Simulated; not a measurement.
# Cr2O4H2, r2SCAN: a self-consistent calculation at fixed positions

Program: an electronic-structure code (development build), plane waves with its own PAW datasets. The cell is strained, with displaced atoms. It was generated, and needn't be a real material.

## Input

Lengths are in Å, energies in eV and positions fractional. Keys for the starting density, mixing and convergence are left out.

```yaml
crystal:
  lattice:
    - [4.816736, 0.066632, 0.096245]
    - [0.058902, 4.325113, -0.032835]
    - [0.059287, -0.022881, 2.993896]
  atoms:
    - { symbol: Cr, position: [0.985931, 0.23847, 0.987649] }
    - { symbol: Cr, position: [0.530235, 0.757886, 0.548194] }
    - { symbol: O, position: [0.386119, 0.461443, 0.984334] }
    - { symbol: O, position: [0.841209, 0.494579, 0.530776] }
    - { symbol: O, position: [0.668559, 0.997729, 0.976073] }
    - { symbol: O, position: [0.175435, 0.980217, 0.52203] }
    - { symbol: H, position: [0.548216, 0.234324, 0.976636] }
    - { symbol: H, position: [0.018112, 0.822863, 0.518719] }
kpoints:
  mp_grid: { grid: [4, 4, 6], shift: [0.0, 0.0, 0.0] }
magnetization:
  spin_polarized: false
scf:
  occupations: { method: fermi_dirac, width: 0.1094 }
  lower_state_search: "off"
hamiltonian:
  pseudopotentials: { kind: paw }
  xc: r2scan
basis:
  ecutwfc: 500
```

## Result

- Free energy: -9071.1594 eV per cell, -1133.8949 eV per atom (its zero depends on the PAW datasets)
- Energy extrapolated to zero smearing: -9070.9994 eV per cell
- Valence electrons: 54
- k-points at the start of the run: 52
- Spin: not polarised

Electrons near each atom are the smooth valence density's integral over a sphere (radii in Å: Cr 1.40, O 0.95, H 0.66). The spheres may overlap, only waves up to 11 Å⁻¹ are summed, and the values aren't ionic charges.

| Atom | Electrons |
|---|---|
| Cr 1 | 14.08 |
| Cr 2 | 14.45 |
| O 3 | 5.74 |
| O 4 | 5.78 |
| O 5 | 5.93 |
| O 6 | 5.91 |
| H 7 | 0.87 |
| H 8 | 0.92 |

Long-wave Fourier components of the smooth valence density, as the integral over the cell of the density times exp(-iG·r), in electrons:

| h k l | d, Å | Re | Im |
|---|---|---|---|
| 1 0 0 | 4.812 | -1.17 | 4.20 |
| 0 1 0 | 4.324 | 1.74 | -0.79 |
| 1 1 0 | 3.262 | 0.27 | -18.1 |
| 1 -1 0 | 3.172 | 2.02 | 16.1 |
| 0 0 1 | 2.992 | 0.49 | 6.26 |
| 1 0 1 | 2.588 | 5.44 | -1.24 |
| 1 0 -1 | 2.496 | 7.23 | 2.18 |
| 0 1 -1 | 2.479 | 1.89 | -18.0 |
| 0 1 1 | 2.442 | -1.56 | -17.4 |
| 2 0 0 | 2.406 | 10.6 | -0.97 |
| 1 1 1 | 2.221 | 5.69 | 10.6 |
| 1 -1 1 | 2.219 | -1.50 | 11.1 |
| 1 1 -1 | 2.188 | -0.06 | 11.5 |
| 0 2 0 | 2.162 | -1.84 | 2.63 |

This state isn't known to be the ground state. Spin polarisation was switched off, and a magnetic state may lie much lower.
